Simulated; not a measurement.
# Mo6Sn2, PBE: a self-consistent calculation at fixed positions

Program: an electronic-structure code (development build), plane waves with its own PAW datasets. The cell is a known structure type with other elements put in, then strained and with its atoms displaced. It was generated, and needn't be a real material.

## Input

Lengths are in Å, energies in eV and positions fractional. Keys for the starting density, mixing and convergence are left out.

```yaml
crystal:
  lattice:
    - [5.645545, -0.100417, 0.079048]
    - [-0.080431, 4.636458, -0.038331]
    - [0.068668, -0.041572, 4.921651]
  atoms:
    - { symbol: Mo, position: [0.002748, 0.272662, 0.632359] }
    - { symbol: Mo, position: [0.511202, 0.243885, 0.651937] }
    - { symbol: Mo, position: [0.521957, 0.772234, 0.366135] }
    - { symbol: Mo, position: [0.016628, 0.735198, 0.279143] }
    - { symbol: Mo, position: [0.266545, 0.726391, 0.828688] }
    - { symbol: Mo, position: [0.74598, 0.260894, 0.172358] }
    - { symbol: Sn, position: [0.288009, 0.258181, 0.217858] }
    - { symbol: Sn, position: [0.717969, 0.731478, 0.801948] }
kpoints:
  mp_grid: { grid: [3, 4, 4], shift: [0.5, 0.5, 0.0] }
magnetization:
  spin_polarized: false
scf:
  occupations: { method: fermi_dirac }
  lower_state_search: "off"
hamiltonian:
  pseudopotentials: { kind: paw }
  xc: pbe
basis:
  ecutwfc: 420
```

## Result

- Free energy: -41779.5953 eV per cell, -5222.4494 eV per atom (its zero depends on the PAW datasets)
- Energy extrapolated to zero smearing: -41779.4815 eV per cell
- Valence electrons: 112
- k-points at the start of the run: 24
- Spin: not polarised

Electrons near each atom are the smooth valence density's integral over a sphere (radii in Å: Mo 1.40, Sn 1.40). The spheres may overlap, only waves up to 11 Å⁻¹ are summed, and the values aren't ionic charges.

| Atom | Electrons |
|---|---|
| Mo 1 | 12.82 |
| Mo 2 | 13.14 |
| Mo 3 | 13.10 |
| Mo 4 | 12.85 |
| Mo 5 | 12.90 |
| Mo 6 | 12.91 |
| Sn 7 | 12.89 |
| Sn 8 | 12.88 |

Long-wave Fourier components of the smooth valence density, as its integral over the cell times exp(-iG·r), in electrons:

| h k l | d, Å | Re | Im |
|---|---|---|---|
| 1 0 0 | 5.641 | -6.58 | 1.15 |
| 0 0 1 | 4.920 | -7.11 | -2.33 |
| 0 1 0 | 4.634 | -4.77 | -0.20 |
| 1 0 1 | 3.759 | 0.08 | -3.15 |
| 1 0 -1 | 3.658 | 3.87 | 3.34 |
| 1 -1 0 | 3.643 | -3.42 | 0.62 |
| 1 1 0 | 3.521 | -3.25 | 0.24 |
| 0 1 -1 | 3.400 | 2.81 | 6.58 |
| 0 1 1 | 3.347 | -5.46 | 2.70 |
| 1 -1 1 | 2.971 | -7.00 | -3.83 |
| 1 -1 -1 | 2.886 | 4.00 | -4.06 |
| 1 1 1 | 2.870 | 10.3 | 4.77 |
| 1 1 -1 | 2.857 | -0.24 | 2.68 |
| 2 0 0 | 2.821 | 0.13 | -3.16 |

This state isn't known to be the ground state.
